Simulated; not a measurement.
# Pt8Sr3Cd16, a composed functional: a self-consistent calculation at fixed positions

Program: an electronic-structure code (development build), plane waves with its own PAW datasets. The cell is a crystal's, with a point defect. It was generated, and needn't be a real material.

## Input

Lengths are in Å, energies in eV and positions fractional. Keys for the starting density, mixing and convergence are left out.

```yaml
crystal:
  lattice:
    - [8.171017, -0.046893, -0.010104]
    - [-0.046893, 8.052349, -0.060202]
    - [-0.010998, -0.065527, 8.719223]
  atoms:
    - { symbol: Pt, position: [0.263651, 0.244858, 0.003074] }
    - { symbol: Pt, position: [0.256171, 0.282528, 0.500024] }
    - { symbol: Pt, position: [0.237838, 0.788544, 0.28781] }
    - { symbol: Pt, position: [0.21731, 0.722481, 0.727489] }
    - { symbol: Pt, position: [0.727729, 0.711002, 0.998353] }
    - { symbol: Pt, position: [0.701947, 0.709085, 0.496846] }
    - { symbol: Pt, position: [0.768927, 0.226269, 0.241124] }
    - { symbol: Pt, position: [0.761467, 0.225657, 0.73557] }
    - { symbol: Sr, position: [0.000769, 0.969667, 0.012313] }
    - { symbol: Sr, position: [0.547022, 0.479645, 0.253033] }
    - { symbol: Sr, position: [0.497271, 0.511984, 0.774145] }
    - { symbol: Cd, position: [0.833403, 0.367295, 0.014453] }
    - { symbol: Cd, position: [0.845709, 0.411281, 0.484172] }
    - { symbol: Cd, position: [0.121033, 0.351918, 0.255367] }
    - { symbol: Cd, position: [0.124951, 0.303756, 0.768367] }
    - { symbol: Cd, position: [0.182988, 0.600853, 0.007093] }
    - { symbol: Cd, position: [0.165484, 0.614537, 0.507784] }
    - { symbol: Cd, position: [0.907696, 0.632206, 0.255351] }
    - { symbol: Cd, position: [0.886515, 0.646612, 0.74168] }
    - { symbol: Cd, position: [0.33474, 0.111813, 0.241893] }
    - { symbol: Cd, position: [0.323801, 0.062172, 0.772894] }
    - { symbol: Cd, position: [0.566898, 0.123308, 0.008012] }
    - { symbol: Cd, position: [0.585478, 0.160666, 0.463134] }
    - { symbol: Cd, position: [0.664183, 0.875954, 0.241821] }
    - { symbol: Cd, position: [0.69666, 0.883118, 0.744932] }
    - { symbol: Cd, position: [0.416447, 0.856629, 0.033784] }
    - { symbol: Cd, position: [0.385511, 0.846289, 0.485486] }
kpoints:
  mp_grid: { grid: [3, 3, 2], shift: [0.5, 0.0, 0.0] }
magnetization:
  spin_polarized: false
scf:
  occupations: { method: fermi_dirac }
  lower_state_search: "off"
hamiltonian:
  pseudopotentials: { kind: paw }
  xc: { exchange: { slater: 0.23, b88: 0.77 }, correlation: pbe }
basis:
  ecutwfc: 420
```

## Result

- Free energy: -241916.6493 eV per cell, -8959.8759 eV per atom (its zero depends on the PAW datasets)
- Energy extrapolated to zero smearing: -241916.4857 eV per cell
- Valence electrons: 494
- k-points at the start of the run: 10
- Spin: not polarised

Electrons near each atom are the smooth valence density's integral over a sphere (radii in Å: Pt 1.40, Sr 1.40, Cd 1.40). The spheres may overlap, only waves up to 11 Å⁻¹ are summed, and the values aren't ionic charges.

| Atom | Electrons |
|---|---|
| Pt 1 | 17.33 |
| Pt 2 | 17.03 |
| Pt 3 | 17.42 |
| Pt 4 | 17.39 |
| Pt 5 | 17.12 |
| Pt 6 | 17.10 |
| Pt 7 | 17.25 |
| Pt 8 | 16.88 |
| Sr 9 | 8.05 |
| Sr 10 | 8.17 |
| Sr 11 | 8.08 |
| Cd 12 | 19.03 |
| Cd 13 | 18.95 |
| Cd 14 | 19.04 |
| Cd 15 | 19.06 |
| Cd 16 | 18.84 |
| Cd 17 | 19.55 |
| Cd 18 | 18.91 |
| Cd 19 | 19.00 |
| Cd 20 | 19.16 |
| Cd 21 | 18.94 |
| Cd 22 | 19.02 |
| Cd 23 | 18.91 |
| Cd 24 | 19.00 |
| Cd 25 | 19.00 |
| Cd 26 | 19.01 |
| Cd 27 | 19.40 |

Long-wave Fourier components of the smooth valence density, as its integral over the cell times exp(-iG·r), in electrons:

| h k l | d, Å | Re | Im |
|---|---|---|---|
| 0 0 1 | 8.719 | 7.08 | -15.8 |
| 1 0 0 | 8.171 | -13.3 | -7.10 |
| 0 1 0 | 8.051 | -8.31 | 3.47 |
| 1 0 -1 | 5.970 | -2.17 | -8.01 |
| 0 1 -1 | 5.960 | 27.2 | -10.5 |
| 1 0 1 | 5.954 | 1.53 | 12.5 |
| 0 1 1 | 5.871 | 13.1 | -12.5 |
| 1 -1 0 | 5.768 | -87.1 | -5.06 |
| 1 1 0 | 5.702 | -101 | -12.9 |
| 1 -1 1 | 4.830 | 8.70 | 20.8 |
| 1 1 -1 | 4.799 | -0.18 | -7.95 |
| 1 -1 -1 | 4.791 | 19.9 | -14.8 |
| 1 1 1 | 4.745 | -12.6 | 3.57 |
| 0 0 2 | 4.359 | -6.67 | 3.53 |

This state isn't known to be the ground state.
